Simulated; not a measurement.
# Ag4Lu, LDA: a self-consistent calculation at fixed positions

Program: an electronic-structure code (development build), plane waves with its own PAW datasets. The cell is disordered. It was generated, and needn't be a real material.

## Input

Lengths are in Å, energies in eV and positions fractional. Keys for the starting density, mixing and convergence are left out.

```yaml
crystal:
  lattice:
    - [4.258676, 0.668175, 0.155358]
    - [-0.701845, 4.728869, 0.012234]
    - [-0.196575, 0.24024, 4.817323]
  atoms:
    - { symbol: Ag, position: [0.824401, 0.992182, 0.397957] }
    - { symbol: Ag, position: [0.221122, 0.30549, 0.132754] }
    - { symbol: Ag, position: [0.712122, 0.209871, 0.854671] }
    - { symbol: Ag, position: [0.83554, 0.700613, 0.972503] }
    - { symbol: Lu, position: [0.331862, 0.640359, 0.591387] }
kpoints:
  mp_grid: { grid: [4, 4, 4], shift: [0.0, 0.0, 0.0] }
magnetization:
  spin_polarized: false
scf:
  occupations: { method: fermi_dirac, width: 0.0216 }
  lower_state_search: "off"
hamiltonian:
  pseudopotentials: { kind: paw }
  xc: lda
basis:
  ecutwfc: 420
```

## Result

- Free energy: -44324.4002 eV per cell, -8864.8800 eV per atom (its zero depends on the PAW datasets)
- Energy extrapolated to zero smearing: -44324.3984 eV per cell
- Valence electrons: 101
- k-points at the start of the run: 36
- Spin: not polarised

Electrons near each atom are the smooth valence density's integral over a sphere (radii in Å: Ag 1.40, Lu 1.40). The spheres may overlap, only waves up to 11 Å⁻¹ are summed, and the values aren't ionic charges.

| Atom | Electrons |
|---|---|
| Ag 1 | 18.31 |
| Ag 2 | 18.29 |
| Ag 3 | 18.43 |
| Ag 4 | 18.39 |
| Lu 5 | 22.85 |

Long-wave Fourier components of the smooth valence density, as its integral over the cell times exp(-iG·r), in electrons:

| h k l | d, Å | Re | Im |
|---|---|---|---|
| 0 0 1 | 4.819 | 5.85 | 5.41 |
| 0 1 0 | 4.772 | -3.73 | 1.70 |
| 1 0 0 | 4.313 | 4.01 | 9.19 |
| 0 1 1 | 3.493 | -15.2 | -25.7 |
| 0 1 -1 | 3.297 | 2.17 | -7.15 |
| 1 0 1 | 3.219 | 2.57 | 2.40 |
| 1 1 0 | 3.213 | 8.60 | 26.6 |
| 1 0 -1 | 3.209 | 15.2 | 25.2 |
| 1 -1 0 | 3.187 | 7.04 | 24.9 |
| 1 1 1 | 2.726 | -28.2 | 16.9 |
| 1 -1 -1 | 2.704 | 3.82 | -3.40 |
| 1 1 -1 | 2.624 | -30.3 | -23.5 |
| 1 -1 1 | 2.615 | 10.7 | -45.7 |
| 0 0 2 | 2.410 | 15.1 | -0.35 |

This state isn't known to be the ground state.
